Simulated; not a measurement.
# Sb2NdNi2, PBE: a self-consistent calculation at fixed positions

Program: an electronic-structure code (development build), plane waves with its own PAW datasets. The cell is a slab in vacuum. It was generated, and needn't be a real material.

## Input

Lengths are in Å, energies in eV and positions fractional. Keys for the starting density, mixing and convergence are left out.

```yaml
crystal:
  lattice:
    - [5.94349, 0.0, 0.0]
    - [2.799409, -5.306975, 0.0]
    - [0.0, 0.0, 10.604228]
  atoms:
    - { symbol: Sb, position: [0.236665, 0.254072, 0.091443] }
    - { symbol: Sb, position: [0.467909, 0.515407, 0.069085] }
    - { symbol: Nd, position: [0.870096, 0.885694, 0.056392] }
    - { symbol: Ni, position: [0.867434, 0.34009, 0.211073] }
    - { symbol: Ni, position: [0.38728, 0.874228, 0.223964] }
kpoints:
  mp_grid: { grid: [4, 4, 1], shift: [0.5, 0.0, 0.0] }
magnetization:
  spin_polarized: true
scf:
  occupations: { method: gaussian, width: 0.211 }
hamiltonian:
  pseudopotentials: { kind: paw }
  xc: pbe
basis:
  ecutwfc: 420
```

## Result

- Free energy: -31976.8845 eV per cell, -6395.3769 eV per atom (its zero depends on the PAW datasets)
- Energy extrapolated to zero smearing: -31976.8112 eV per cell
- Valence electrons: 80
- k-points at the start of the run: 8
- Spin: collinear
- Total spin moment of the cell: about 3.7 μB

Electrons near each atom are the smooth valence density's integral over a sphere (radii in Å: Sb 1.40, Nd 1.40, Ni 1.38). The spheres may overlap, only waves up to 11 Å⁻¹ are summed, and the values aren't ionic charges. The spin moments are the program's own, from other spheres that don't overlap.

| Atom | Electrons | Spin moment, μB |
|---|---|---|
| Sb 1 | 13.36 | -0.01 |
| Sb 2 | 13.31 | -0.01 |
| Nd 3 | 11.51 | 3.57 |
| Ni 4 | 17.42 | -0.02 |
| Ni 5 | 17.35 | 0.02 |

Long-wave Fourier components of the smooth valence density, as its integral over the cell times exp(-iG·r), in electrons:

| h k l | d, Å | Re | Im |
|---|---|---|---|
| 0 0 1 | 10.604 | 44.1 | -52.7 |
| 0 1 0 | 5.307 | -2.13 | -6.59 |
| 0 0 2 | 5.302 | -8.72 | -40.7 |
| 1 0 0 | 5.257 | -5.41 | -5.86 |
| 1 1 0 | 5.114 | 3.45 | -21.1 |
| 0 1 1 | 4.746 | -9.81 | -4.60 |
| 0 1 -1 | 4.746 | 1.25 | -3.97 |
| 1 0 1 | 4.710 | -6.44 | -0.79 |
| 1 0 -1 | 4.710 | 0.81 | -7.65 |
| 1 1 1 | 4.606 | -24.9 | 1.60 |
| 1 1 -1 | 4.606 | 28.8 | 4.74 |
| 0 1 2 | 3.751 | -12.5 | 5.93 |
| 0 1 -2 | 3.751 | 2.63 | -2.70 |
| 1 0 2 | 3.733 | -4.96 | 0.59 |

This state isn't known to be the ground state. An open f shell has many self-consistent states, and a run often ends in a higher one.
